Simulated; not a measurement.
# Pt2Cr2, PBEsol: a self-consistent calculation at fixed positions

Program: an electronic-structure code (development build), plane waves with its own PAW datasets. The cell is a known structure type with other elements put in, at an estimated volume. It was generated, and needn't be a real material.

## Input

Lengths are in Å, energies in eV and positions fractional. Keys for the starting density, mixing and convergence are left out.

```yaml
crystal:
  lattice:
    - [3.109032, 0.0, 3.109032]
    - [0.0, 3.109032, 0.0]
    - [3.109032, 0.0, -3.109032]
  atoms:
    - { symbol: Pt, position: [0.0, 0.0, 0.0] }
    - { symbol: Pt, position: [0.5, 0.0, 0.5] }
    - { symbol: Cr, position: [0.0, 0.5, 0.5], spin: 3.0 }
    - { symbol: Cr, position: [0.5, 0.5, 0.0], spin: -3.0 }
kpoints:
  mp_grid: { grid: [4, 6, 4], shift: [0.0, 0.5, 0.0] }
magnetization:
  spin_polarized: true
scf:
  occupations: { method: gaussian, width: 0.0613 }
hamiltonian:
  pseudopotentials: { kind: paw }
  xc: pbesol
basis:
  ecutwfc: 420
```

## Result

- Free energy: -31465.9699 eV per cell, -7866.4925 eV per atom (its zero depends on the PAW datasets)
- Energy extrapolated to zero smearing: -31465.9661 eV per cell
- Valence electrons: 64
- k-points at the start of the run: 18
- Spin: collinear
- Total spin moment of the cell: about 0.0 μB

Electrons near each atom are the smooth valence density's integral over a sphere (radii in Å: Pt 1.40, Cr 1.40). The spheres may overlap, only waves up to 11 Å⁻¹ are summed, and the values aren't ionic charges. The spin moments are the program's own, from other spheres that don't overlap.

| Atom | Electrons | Spin moment, μB |
|---|---|---|
| Pt 1 | 17.07 | 0.00 |
| Pt 2 | 17.07 | 0.00 |
| Cr 3 | 13.35 | 3.06 |
| Cr 4 | 13.35 | -3.06 |

Long-wave Fourier components of the smooth valence density, as the integral over the cell of the density times exp(-iG·r), in electrons:

| h k l | d, Å | Re | Im |
|---|---|---|---|
| 0 1 0 | 3.109 | 3.24 | 0.00 |
| 1 0 1 | 3.109 | 3.27 | 0.00 |
| 1 0 -1 | 3.109 | 3.27 | 0.00 |
| 0 0 2 | 2.198 | 29.4 | 0.00 |
| 1 1 1 | 2.198 | 29.4 | 0.00 |
| 1 1 -1 | 2.198 | 29.4 | 0.00 |
| 1 -1 1 | 2.198 | 29.4 | 0.00 |
| 1 -1 -1 | 2.198 | 29.4 | 0.00 |
| 2 0 0 | 2.198 | 29.4 | 0.00 |
| 0 1 2 | 1.795 | -1.40 | 0.00 |
| 0 1 -2 | 1.795 | -1.40 | 0.00 |
| 2 1 0 | 1.795 | -1.40 | 0.00 |
| 2 -1 0 | 1.795 | -1.40 | 0.00 |
| 0 2 0 | 1.554 | 17.0 | 0.00 |

This state isn't known to be the ground state.
